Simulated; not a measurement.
# In2Er2Pd4, a composed functional +U: a self-consistent calculation at fixed positions

Program: an electronic-structure code (development build), plane waves with its own PAW datasets. The cell is a known structure type with other elements put in, at an estimated volume. It was generated, and needn't be a real material.

## Input

Lengths are in Å, energies in eV and positions fractional. Keys for the starting density, mixing and convergence are left out.

```yaml
crystal:
  lattice:
    - [2.22307201, 3.85047159, 0.0]
    - [-2.22307201, 3.85047159, 0.0]
    - [0.0, 0.0, 8.83594591]
  atoms:
    - { symbol: In, position: [0.0, 0.0, 0.0] }
    - { symbol: In, position: [0.0, 0.0, 0.5] }
    - { symbol: Er, position: [0.3333, 0.3334, 0.25] }
    - { symbol: Er, position: [0.6666, 0.6667, 0.75] }
    - { symbol: Pd, position: [0.3333, 0.3334, 0.59] }
    - { symbol: Pd, position: [0.6666, 0.6667, 0.09] }
    - { symbol: Pd, position: [0.3333, 0.3334, 0.91] }
    - { symbol: Pd, position: [0.6667, 0.6667, 0.41] }
kpoints:
  mp_grid: { grid: [5, 5, 2], shift: [0.0, 0.0, 0.0] }
magnetization:
  spin_polarized: false
scf:
  occupations: { method: fermi_dirac, width: 0.0102 }
hamiltonian:
  pseudopotentials: { kind: paw }
  xc:
    exchange: { pbe: { weight: 1.0, kappa: 0.564, mu: 0.1032 } }
    correlation: pbe
  hubbard:
    projectors: all-electron-ortho-atomic
    sites: [{ species: Pd, l: d, u_eff: 2.94 }]
basis:
  ecutwfc: 420
```

## Result

- Free energy: -62372.1787 eV per cell, -7796.5223 eV per atom (its zero depends on the PAW datasets)
- Energy extrapolated to zero smearing: -62372.1501 eV per cell
- Valence electrons: 142
- k-points at the start of the run: 26
- Spin: not polarised

Electrons near each atom are the smooth valence density's integral over a sphere (radii in Å: In 1.40, Er 1.40, Pd 1.40). The spheres may overlap, only waves up to 11 Å⁻¹ are summed, and the values aren't ionic charges.

| Atom | Electrons |
|---|---|
| In 1 | 11.68 |
| In 2 | 11.68 |
| Er 3 | 20.04 |
| Er 4 | 20.04 |
| Pd 5 | 17.49 |
| Pd 6 | 17.49 |
| Pd 7 | 17.49 |
| Pd 8 | 17.49 |

Eigenvalues of the Hubbard occupation matrices (for one spin):

- Pd 5 4d: 0.93 0.93 0.95 0.95 0.95
- Pd 6 4d: 0.93 0.93 0.95 0.95 0.95
- Pd 7 4d: 0.93 0.93 0.95 0.95 0.95
- Pd 8 4d: 0.93 0.93 0.95 0.95 0.95

Long-wave Fourier components of the smooth valence density, as the integral over the cell of the density times exp(-iG·r), in electrons:

| h k l | d, Å | Re | Im |
|---|---|---|---|
| 0 0 2 | 4.418 | 9.22 | 0.00 |
| 1 0 0 | 3.850 | -26.0 | -0.01 |
| 0 1 0 | 3.850 | -26.0 | 0.01 |
| 1 1 0 | 3.850 | -26.0 | 0.00 |
| 1 0 1 | 3.530 | -3.35 | -0.01 |
| 1 0 -1 | 3.530 | 3.34 | 0.00 |
| 0 1 1 | 3.530 | -3.34 | 0.00 |
| 0 1 -1 | 3.530 | 3.34 | 0.00 |
| 1 1 1 | 3.530 | 3.35 | 0.00 |
| 1 1 -1 | 3.530 | -3.34 | -0.01 |
| 1 0 2 | 2.903 | 19.2 | 0.01 |
| 1 0 -2 | 2.903 | 19.2 | 0.00 |
| 0 1 2 | 2.903 | 19.2 | 0.00 |
| 0 1 -2 | 2.903 | 19.2 | 0.00 |

This state isn't known to be the ground state. Spin polarisation was switched off, and a magnetic state may lie much lower.
